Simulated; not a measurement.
# AuMg, r2SCAN with spin-orbit coupling: a self-consistent calculation at fixed positions

Program: an electronic-structure code (development build), plane waves with its own PAW datasets. The cell matches entry 1510230 of the Crystallography Open Database, at 1.014 times its volume per atom.

## Input

Lengths are in Å, energies in eV and positions fractional. Keys for the starting density, mixing and convergence are left out.

```yaml
crystal:
  lattice:
    - [3.284909, 0.0, 0.0]
    - [0.0, 3.284909, 0.0]
    - [0.0, 0.0, 3.284909]
  atoms:
    - { symbol: Au, position: [0.0, 0.0, 0.0] }
    - { symbol: Mg, position: [0.5, 0.5, 0.5] }
kpoints:
  mp_grid: { grid: [6, 6, 6], shift: [0.5, 0.5, 0.5] }
magnetization:
  noncollinear: true
  spin_orbit: true
scf:
  occupations: { method: fermi_dirac }
hamiltonian:
  pseudopotentials: { kind: paw_fr }
  xc: r2scan
basis:
  ecutwfc: 500
```

## Result

- Free energy: -15066.1344 eV per cell, -7533.0672 eV per atom (its zero depends on the PAW datasets)
- Energy extrapolated to zero smearing: -15066.1257 eV per cell
- Valence electrons: 29
- k-points at the start of the run: 10
- Spin: spinor wavefunctions, with every site's spin moment under 0.01 μB

Electrons near each atom are the smooth valence density's integral over a sphere (radii in Å: Au 1.40, Mg 1.40). The spheres may overlap, only waves up to 11 Å⁻¹ are summed, and the values aren't ionic charges.

| Atom | Electrons |
|---|---|
| Au 1 | 17.88 |
| Mg 2 | 9.03 |

Long-wave Fourier components of the smooth valence density, as its integral over the cell times exp(-iG·r), in electrons:

| h k l | d, Å | Re | Im |
|---|---|---|---|
| 0 0 1 | 3.285 | 5.28 | 0.00 |
| 0 1 0 | 3.285 | 5.28 | 0.00 |
| 1 0 0 | 3.285 | 5.28 | 0.00 |
| 0 1 1 | 2.323 | 15.0 | 0.00 |
| 0 1 -1 | 2.323 | 15.0 | 0.00 |
| 1 0 1 | 2.323 | 15.0 | 0.00 |
| 1 0 -1 | 2.323 | 15.0 | 0.00 |
| 1 1 0 | 2.323 | 15.0 | 0.00 |
| 1 -1 0 | 2.323 | 15.0 | 0.00 |
| 1 1 1 | 1.897 | 0.80 | 0.00 |
| 1 1 -1 | 1.897 | 0.80 | 0.00 |
| 1 -1 1 | 1.897 | 0.80 | 0.00 |
| 1 -1 -1 | 1.897 | 0.80 | 0.00 |
| 0 0 2 | 1.643 | 9.75 | 0.00 |

This state isn't known to be the ground state.
